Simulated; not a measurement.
# Ru4Ga4, a composed functional: a self-consistent calculation at fixed positions

Program: an electronic-structure code (development build), plane waves with its own PAW datasets. The cell is a known structure type with other elements put in, at an estimated volume. It was generated, and needn't be a real material.

## Input

Lengths are in Å, energies in eV and positions fractional. Keys for the starting density, mixing and convergence are left out.

```yaml
crystal:
  lattice:
    - [4.72694826, 0.0, 0.0]
    - [0.0, 4.70634256, 0.0]
    - [2.23423532, 0.0, 5.1289759]
  atoms:
    - { symbol: Ru, position: [0.2, 0.8501, 0.1006] }
    - { symbol: Ru, position: [0.3, 0.3501, 0.3994] }
    - { symbol: Ru, position: [0.8, 0.1499, 0.8994] }
    - { symbol: Ru, position: [0.7, 0.6499, 0.6006] }
    - { symbol: Ga, position: [0.197, 0.862, 0.606] }
    - { symbol: Ga, position: [0.303, 0.362, 0.894] }
    - { symbol: Ga, position: [0.803, 0.138, 0.394] }
    - { symbol: Ga, position: [0.697, 0.638, 0.106] }
kpoints:
  mp_grid: { grid: [4, 4, 4], shift: [0.0, 0.5, 0.5] }
magnetization:
  spin_polarized: false
scf:
  occupations: { method: fermi_dirac }
  lower_state_search: "off"
hamiltonian:
  pseudopotentials: { kind: paw }
  xc:
    exchange: { pbe: { weight: 1.0, kappa: 1.049, mu: 0.1634 } }
    correlation: { pbe: { weight: 1.0, beta: 0.0552 } }
basis:
  ecutwfc: 420
```

## Result

- Free energy: -38423.7920 eV per cell, -4802.9740 eV per atom (its zero depends on the PAW datasets)
- Energy extrapolated to zero smearing: -38423.6703 eV per cell
- Valence electrons: 116
- k-points at the start of the run: 16
- Spin: not polarised

Electrons near each atom are the smooth valence density's integral over a sphere (radii in Å: Ru 1.40, Ga 1.40). The spheres may overlap, only waves up to 11 Å⁻¹ are summed, and the values aren't ionic charges.

| Atom | Electrons |
|---|---|
| Ru 1 | 15.29 |
| Ru 2 | 15.29 |
| Ru 3 | 15.29 |
| Ru 4 | 15.29 |
| Ga 5 | 12.51 |
| Ga 6 | 12.51 |
| Ga 7 | 12.51 |
| Ga 8 | 12.51 |

Long-wave Fourier components of the smooth valence density, as the integral over the cell of the density times exp(-iG·r), in electrons:

| h k l | d, Å | Re | Im |
|---|---|---|---|
| 1 0 1 | 4.251 | -1.47 | 0.00 |
| 0 1 1 | 3.468 | 0.79 | 0.00 |
| 0 1 -1 | 3.468 | 0.79 | 0.00 |
| 1 1 0 | 3.188 | 15.4 | 0.00 |
| 1 -1 0 | 3.188 | 15.4 | 0.00 |
| 1 1 1 | 3.155 | 4.17 | 0.00 |
| 1 -1 1 | 3.155 | -4.17 | 0.00 |
| 0 0 2 | 2.564 | 17.7 | 0.00 |
| 1 1 -1 | 2.409 | 1.21 | 0.00 |
| 1 -1 -1 | 2.409 | -1.21 | 0.00 |
| 1 1 2 | 2.366 | -31.3 | 0.00 |
| 1 -1 2 | 2.366 | -31.3 | 0.00 |
| 0 2 0 | 2.353 | -14.0 | 0.00 |
| 0 1 2 | 2.252 | 43.8 | 0.00 |

This state isn't known to be the ground state.
